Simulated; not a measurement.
# SnPd2Sc, PBE: a self-consistent calculation at fixed positions

Program: an electronic-structure code (development build), plane waves with its own PAW datasets. The cell is strained, with displaced atoms. It was generated, and needn't be a real material.

## Input

Lengths are in Å, energies in eV and positions fractional. Keys for the starting density, mixing and convergence are left out.

```yaml
crystal:
  lattice:
    - [-0.00173, 3.268789, 3.261223]
    - [3.271604, -0.006422, 3.265915]
    - [3.27386, 3.275738, -0.008679]
  atoms:
    - { symbol: Sn, position: [0.50003, 0.486846, 0.509883] }
    - { symbol: Pd, position: [0.255765, 0.238277, 0.261853] }
    - { symbol: Pd, position: [0.753774, 0.760943, 0.733152] }
    - { symbol: Sc, position: [0.003539, 0.987721, 0.002043] }
kpoints:
  mp_grid: { grid: [5, 5, 5], shift: [0.5, 0.5, 0.5] }
magnetization:
  spin_polarized: false
scf:
  occupations: { method: cold, width: 0.0954 }
  lower_state_search: "off"
hamiltonian:
  pseudopotentials: { kind: paw }
  xc: pbe
basis:
  ecutwfc: 420
```

## Result

- Free energy: -22109.1477 eV per cell, -5527.2869 eV per atom (its zero depends on the PAW datasets)
- Energy extrapolated to zero smearing: -22109.1483 eV per cell
- Valence electrons: 61
- k-points at the start of the run: 63
- Spin: not polarised

Electrons near each atom are the smooth valence density's integral over a sphere (radii in Å: Sn 1.40, Pd 1.40, Sc 1.40). The spheres may overlap, only waves up to 11 Å⁻¹ are summed, and the values aren't ionic charges.

| Atom | Electrons |
|---|---|
| Sn 1 | 12.37 |
| Pd 2 | 17.39 |
| Pd 3 | 17.40 |
| Sc 4 | 9.60 |

Long-wave Fourier components of the smooth valence density, as the integral over the cell of the density times exp(-iG·r), in electrons:

| h k l | d, Å | Re | Im |
|---|---|---|---|
| 0 0 1 | 3.785 | -4.65 | 0.46 |
| 0 1 0 | 3.782 | -0.25 | -0.21 |
| 1 0 0 | 3.775 | -2.37 | -0.16 |
| 1 1 1 | 3.772 | -1.52 | 0.11 |
| 1 0 1 | 3.276 | -9.30 | -0.43 |
| 0 1 1 | 3.274 | -9.40 | 0.17 |
| 1 1 0 | 3.268 | -9.36 | 1.79 |
| 0 1 -1 | 2.318 | 28.8 | 1.10 |
| 1 1 2 | 2.316 | 29.0 | -0.05 |
| 1 -1 0 | 2.315 | 29.0 | -1.58 |
| 1 0 -1 | 2.314 | 29.0 | -0.48 |
| 1 2 1 | 2.311 | 29.0 | 1.04 |
| 2 1 1 | 2.309 | 29.0 | -0.53 |
| 1 0 2 | 1.977 | 1.59 | 0.45 |

This state isn't known to be the ground state.
